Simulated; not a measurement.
# Rb2Cl6Fe2, PBE: a self-consistent calculation at fixed positions

Program: an electronic-structure code (development build), plane waves with its own PAW datasets. The cell is a known structure type with other elements put in, then strained and with its atoms displaced. It was generated, and needn't be a real material.

## Input

Lengths are in Å, energies in eV and positions fractional. Keys for the starting density, mixing and convergence are left out.

```yaml
crystal:
  lattice:
    - [3.602793, 5.982906, -0.056961]
    - [-3.338289, 5.830194, -0.083058]
    - [0.021753, -0.067385, 5.801441]
  atoms:
    - { symbol: Rb, position: [0.359031, 0.278233, 0.767035] }
    - { symbol: Rb, position: [0.693294, 0.67519, 0.236683] }
    - { symbol: Cl, position: [0.174406, 0.145169, 0.228023] }
    - { symbol: Cl, position: [0.845134, 0.274407, 0.747561] }
    - { symbol: Cl, position: [0.676213, 0.171728, 0.202647] }
    - { symbol: Cl, position: [0.845042, 0.854963, 0.769186] }
    - { symbol: Cl, position: [0.12587, 0.706649, 0.273465] }
    - { symbol: Cl, position: [0.348963, 0.850097, 0.723482] }
    - { symbol: Fe, position: [0.97783, 0.028028, 0.00318] }
    - { symbol: Fe, position: [0.997557, 0.023768, 0.520803] }
kpoints:
  mp_grid: { grid: [3, 3, 3], shift: [0.0, 0.5, 0.0] }
magnetization:
  spin_polarized: false
scf:
  occupations: { method: fermi_dirac }
  lower_state_search: "off"
hamiltonian:
  pseudopotentials: { kind: paw }
  xc: pbe
basis:
  ecutwfc: 420
```

## Result

- Free energy: -21981.6982 eV per cell, -2198.1698 eV per atom (its zero depends on the PAW datasets)
- Energy extrapolated to zero smearing: -21981.5926 eV per cell
- Valence electrons: 92
- k-points at the start of the run: 14
- Spin: not polarised

Electrons near each atom are the smooth valence density's integral over a sphere (radii in Å: Rb 1.40, Cl 1.28, Fe 1.40). The spheres may overlap, only waves up to 11 Å⁻¹ are summed, and the values aren't ionic charges.

| Atom | Electrons |
|---|---|
| Rb 1 | 7.47 |
| Rb 2 | 7.45 |
| Cl 3 | 6.27 |
| Cl 4 | 6.62 |
| Cl 5 | 6.30 |
| Cl 6 | 6.30 |
| Cl 7 | 6.26 |
| Cl 8 | 6.22 |
| Fe 9 | 16.17 |
| Fe 10 | 16.00 |

Long-wave Fourier components of the smooth valence density, as its integral over the cell times exp(-iG·r), in electrons:

| h k l | d, Å | Re | Im |
|---|---|---|---|
| 1 0 0 | 6.099 | 29.3 | 4.11 |
| 1 1 0 | 5.901 | 27.6 | -1.70 |
| 0 1 0 | 5.867 | 35.0 | -5.84 |
| 0 0 1 | 5.800 | 2.77 | 1.80 |
| 1 0 -1 | 4.214 | -2.79 | 5.05 |
| 1 0 1 | 4.193 | 1.47 | 2.85 |
| 1 1 -1 | 4.186 | 0.49 | 0.59 |
| 0 1 -1 | 4.164 | -3.80 | -7.50 |
| 1 1 1 | 4.088 | -2.12 | 4.81 |
| 0 1 1 | 4.086 | 5.56 | 1.09 |
| 2 1 0 | 3.489 | 25.5 | 3.01 |
| 1 -1 0 | 3.468 | 25.2 | 2.32 |
| 1 2 0 | 3.358 | 25.0 | -7.63 |
| 2 0 0 | 3.050 | 10.5 | 5.72 |

This state isn't known to be the ground state.
